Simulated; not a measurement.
# Mg8F15, r2SCAN: a self-consistent calculation at fixed positions

Program: an electronic-structure code (development build), plane waves with its own PAW datasets. The cell is a crystal's, with a point defect. It was generated, and needn't be a real material.

## Input

Lengths are in Å, energies in eV and positions fractional. Keys for the starting density, mixing and convergence are left out.

```yaml
crystal:
  lattice:
    - [4.65164721, 4.65164721, 0.0]
    - [-4.65164721, 4.65164721, 0.0]
    - [0.0, 0.0, 6.14017431]
  atoms:
    - { symbol: Mg, position: [0.0, 0.0, 0.0], spin: 0.3333 }
    - { symbol: Mg, position: [0.0, 0.0, 0.5], spin: 0.3333 }
    - { symbol: Mg, position: [0.5, 0.5, 0.0] }
    - { symbol: Mg, position: [0.5, 0.5, 0.5] }
    - { symbol: Mg, position: [0.5, 0.0, 0.25] }
    - { symbol: Mg, position: [0.5, 0.0, 0.75] }
    - { symbol: Mg, position: [0.0, 0.5, 0.25] }
    - { symbol: Mg, position: [0.0, 0.5, 0.75], spin: 0.3333 }
    - { symbol: F, position: [0.304, 0.0, 0.0] }
    - { symbol: F, position: [0.304, 0.0, 0.5] }
    - { symbol: F, position: [0.804, 0.5, 0.0] }
    - { symbol: F, position: [0.804, 0.5, 0.5] }
    - { symbol: F, position: [0.696, 0.0, 0.0] }
    - { symbol: F, position: [0.696, 0.0, 0.5] }
    - { symbol: F, position: [0.196, 0.5, 0.0] }
    - { symbol: F, position: [0.196, 0.5, 0.5] }
    - { symbol: F, position: [0.5, 0.696, 0.25] }
    - { symbol: F, position: [0.5, 0.696, 0.75] }
    - { symbol: F, position: [0.0, 0.196, 0.25] }
    - { symbol: F, position: [0.0, 0.196, 0.75] }
    - { symbol: F, position: [0.5, 0.304, 0.25] }
    - { symbol: F, position: [0.5, 0.304, 0.75] }
    - { symbol: F, position: [0.0, 0.804, 0.25] }
kpoints:
  mp_grid: { grid: [3, 3, 3], shift: [0.0, 0.0, 0.0] }
magnetization:
  spin_polarized: true
scf:
  occupations: { method: fermi_dirac, width: 0.0339 }
hamiltonian:
  pseudopotentials: { kind: paw }
  xc: r2scan
basis:
  ecutwfc: 500
```

## Result

- Free energy: -27598.8041 eV per cell, -1199.9480 eV per atom (its zero depends on the PAW datasets)
- Energy extrapolated to zero smearing: -27598.8041 eV per cell
- Valence electrons: 185
- k-points at the start of the run: 8
- Spin: collinear
- Total spin moment of the cell: about -1.0 μB

Electrons near each atom are the smooth valence density's integral over a sphere (radii in Å: Mg 1.40, F 0.96). The spheres may overlap, only waves up to 11 Å⁻¹ are summed, and the values aren't ionic charges. The spin moments are the program's own, from other spheres that don't overlap.

| Atom | Electrons | Spin moment, μB |
|---|---|---|
| Mg 1 | 9.58 | -0.02 |
| Mg 2 | 9.58 | -0.02 |
| Mg 3 | 9.77 | 0.00 |
| Mg 4 | 9.77 | 0.00 |
| Mg 5 | 9.77 | 0.00 |
| Mg 6 | 9.77 | 0.00 |
| Mg 7 | 9.77 | 0.00 |
| Mg 8 | 9.57 | -0.02 |
| F 9 | 6.80 | -0.01 |
| F 10 | 6.80 | -0.01 |
| F 11 | 6.80 | -0.01 |
| F 12 | 6.80 | -0.01 |
| F 13 | 6.80 | -0.01 |
| F 14 | 6.80 | -0.01 |
| F 15 | 6.80 | -0.01 |
| F 16 | 6.80 | -0.01 |
| F 17 | 6.80 | 0.00 |
| F 18 | 6.80 | -0.01 |
| F 19 | 6.80 | 0.00 |
| F 20 | 6.80 | -0.02 |
| F 21 | 6.80 | 0.00 |
| F 22 | 6.80 | 0.00 |
| F 23 | 6.80 | -0.01 |

Long-wave Fourier components of the smooth valence density, as its integral over the cell times exp(-iG·r), in electrons:

| h k l | d, Å | Re | Im |
|---|---|---|---|
| 0 1 0 | 6.578 | -2.21 | -6.25 |
| 1 0 0 | 6.578 | -6.66 | 0.00 |
| 0 0 1 | 6.140 | 0.00 | -6.60 |
| 1 1 0 | 4.652 | -2.10 | -5.94 |
| 1 -1 0 | 4.652 | -2.10 | 5.94 |
| 0 1 1 | 4.489 | 5.90 | -2.08 |
| 0 1 -1 | 4.489 | -5.90 | 2.08 |
| 1 0 1 | 4.489 | 0.00 | -6.28 |
| 1 0 -1 | 4.489 | 0.00 | 6.28 |
| 1 1 1 | 3.708 | 5.61 | -1.97 |
| 1 1 -1 | 3.708 | -5.61 | 1.97 |
| 1 -1 1 | 3.708 | -5.61 | -1.97 |
| 1 -1 -1 | 3.708 | 5.61 | 1.97 |
| 0 2 0 | 3.289 | 73.1 | -3.56 |

This state isn't known to be the ground state.
